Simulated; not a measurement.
# Pt2Cl8, Hartree-Fock: a self-consistent calculation at fixed positions

Program: an electronic-structure code (development build), plane waves with its own PAW datasets. The cell is a known structure type with other elements put in, at an estimated volume. It was generated, and needn't be a real material.

## Input

Lengths are in Å, energies in eV and positions fractional. Keys for the starting density, mixing and convergence are left out.

```yaml
crystal:
  lattice:
    - [0.0, 5.885628, 3.621144]
    - [0.0, -5.885628, 3.621144]
    - [6.079617, 0.0, -3.621144]
  atoms:
    - { symbol: Pt, position: [0.0, 0.0, 0.0] }
    - { symbol: Pt, position: [0.75, 0.25, 0.5] }
    - { symbol: Cl, position: [0.2787, 0.0055, 0.3182] }
    - { symbol: Cl, position: [0.6873, 0.9605, 0.6818] }
    - { symbol: Cl, position: [0.7105, 0.9373, 0.1818] }
    - { symbol: Cl, position: [0.7555, 0.5287, 0.8182] }
    - { symbol: Cl, position: [0.7701, 0.4919, 0.326] }
    - { symbol: Cl, position: [0.1659, 0.4441, 0.674] }
    - { symbol: Cl, position: [0.1941, 0.4159, 0.174] }
    - { symbol: Cl, position: [0.2419, 0.0201, 0.826] }
kpoints:
  mp_grid: { grid: [2, 2, 2], shift: [0, 0, 0] }
magnetization:
  spin_polarized: false
scf:
  occupations: { method: fermi_dirac }
hamiltonian:
  pseudopotentials: { kind: paw }
  xc: hf
basis:
  ecutwfc: 420
```

## Result

The hybrid ran on the mesh above. Its free energy and density were then corrected to a 3×3×3 mesh, by adding the change that a PBE run showed between the two meshes.

- Free energy: -33302.9724 eV per cell, -3330.2972 eV per atom (its zero depends on the PAW datasets)
- Valence electrons: 92
- k-points at the start of the run: 5
- Spin: not polarised

Electrons near each atom are the smooth valence density's integral over a sphere (radii in Å: Pt 1.40, Cl 1.28). The spheres may overlap, only waves up to 11 Å⁻¹ are summed, and the values aren't ionic charges.

| Atom | Electrons |
|---|---|
| Pt 1 | 16.54 |
| Pt 2 | 16.54 |
| Cl 3 | 6.18 |
| Cl 4 | 6.18 |
| Cl 5 | 6.18 |
| Cl 6 | 6.18 |
| Cl 7 | 6.18 |
| Cl 8 | 6.18 |
| Cl 9 | 6.18 |
| Cl 10 | 6.18 |

Long-wave Fourier components of the smooth valence density, as its integral over the cell times exp(-iG·r), in electrons:

| h k l | d, Å | Re | Im |
|---|---|---|---|
| 0 1 0 | 5.501 | 15.2 | -16.5 |
| 0 1 -1 | 5.501 | 16.5 | 15.2 |
| 1 0 0 | 5.501 | 16.5 | 15.2 |
| 1 0 -1 | 5.501 | 15.2 | -16.5 |
| 1 -1 1 | 4.229 | 29.2 | 0.00 |
| 1 -1 -1 | 4.229 | 29.2 | 0.00 |
| 0 1 1 | 3.387 | 11.5 | 11.4 |
| 1 0 1 | 3.387 | 11.4 | -11.5 |
| 0 1 -2 | 3.387 | 11.4 | -11.5 |
| 1 0 -2 | 3.387 | 11.5 | 11.4 |
| 2 -1 0 | 3.319 | 11.0 | -11.1 |
| 2 -1 -1 | 3.319 | 11.1 | 11.0 |
| 1 -2 0 | 3.319 | 11.1 | -11.0 |
| 1 -2 1 | 3.319 | 11.0 | 11.1 |

This state isn't known to be the ground state.
